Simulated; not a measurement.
# Zn4Ag2Au2, a composed functional: a self-consistent calculation at fixed positions

Program: an electronic-structure code (development build), plane waves with its own PAW datasets. The cell is disordered. It was generated, and needn't be a real material.

## Input

Lengths are in Å, energies in eV and positions fractional. Keys for the starting density, mixing and convergence are left out.

```yaml
crystal:
  lattice:
    - [4.308009, 0.017682, 0.792403]
    - [0.896258, 5.306944, 0.036604]
    - [-0.027799, 0.112821, 5.918884]
  atoms:
    - { symbol: Zn, position: [0.731076, 0.522518, 0.641306] }
    - { symbol: Zn, position: [0.411436, 0.733138, 0.061949] }
    - { symbol: Zn, position: [0.294515, 0.418264, 0.476196] }
    - { symbol: Zn, position: [0.909933, 0.831962, 0.86661] }
    - { symbol: Ag, position: [0.4141, 0.983379, 0.674371] }
    - { symbol: Ag, position: [0.985835, 0.924935, 0.398533] }
    - { symbol: Au, position: [0.968033, 0.476638, 0.159785] }
    - { symbol: Au, position: [0.564347, 0.256597, 0.996349] }
kpoints:
  mp_grid: { grid: [4, 4, 3], shift: [0.0, 0.0, 0.5] }
magnetization:
  spin_polarized: false
scf:
  occupations: { method: fermi_dirac }
  lower_state_search: "off"
hamiltonian:
  pseudopotentials: { kind: paw }
  xc: { exchange: r2scan, correlation: pbe }
basis:
  ecutwfc: 500
```

## Result

- Free energy: -54829.8836 eV per cell, -6853.7355 eV per atom (its zero depends on the PAW datasets)
- Energy extrapolated to zero smearing: -54829.8560 eV per cell
- Valence electrons: 124
- k-points at the start of the run: 26
- Spin: not polarised

Electrons near each atom are the smooth valence density's integral over a sphere (radii in Å: Zn 1.40, Ag 1.40, Au 1.40). The spheres may overlap, only waves up to 11 Å⁻¹ are summed, and the values aren't ionic charges.

| Atom | Electrons |
|---|---|
| Zn 1 | 11.43 |
| Zn 2 | 11.52 |
| Zn 3 | 11.33 |
| Zn 4 | 11.59 |
| Ag 5 | 18.30 |
| Ag 6 | 18.06 |
| Au 7 | 18.04 |
| Au 8 | 18.05 |

Long-wave Fourier components of the smooth valence density, as its integral over the cell times exp(-iG·r), in electrons:

| h k l | d, Å | Re | Im |
|---|---|---|---|
| 0 0 1 | 5.827 | 3.91 | 2.01 |
| 0 1 0 | 5.305 | -1.02 | 6.63 |
| 1 0 0 | 4.251 | -0.91 | 2.63 |
| 0 1 -1 | 3.933 | -5.91 | -18.1 |
| 0 1 1 | 3.913 | -12.1 | 11.6 |
| 1 0 1 | 3.761 | -14.8 | -11.8 |
| 1 1 0 | 3.627 | -3.35 | 8.33 |
| 1 1 1 | 3.302 | 8.19 | -4.82 |
| 1 0 -1 | 3.180 | -4.62 | 30.5 |
| 1 -1 0 | 3.076 | -3.83 | -20.7 |
| 0 0 2 | 2.914 | 14.3 | -11.3 |
| 1 1 -1 | 2.896 | -4.29 | 10.9 |
| 1 -1 1 | 2.878 | -5.46 | -0.87 |
| 0 2 0 | 2.652 | 17.3 | 25.1 |

This state isn't known to be the ground state.
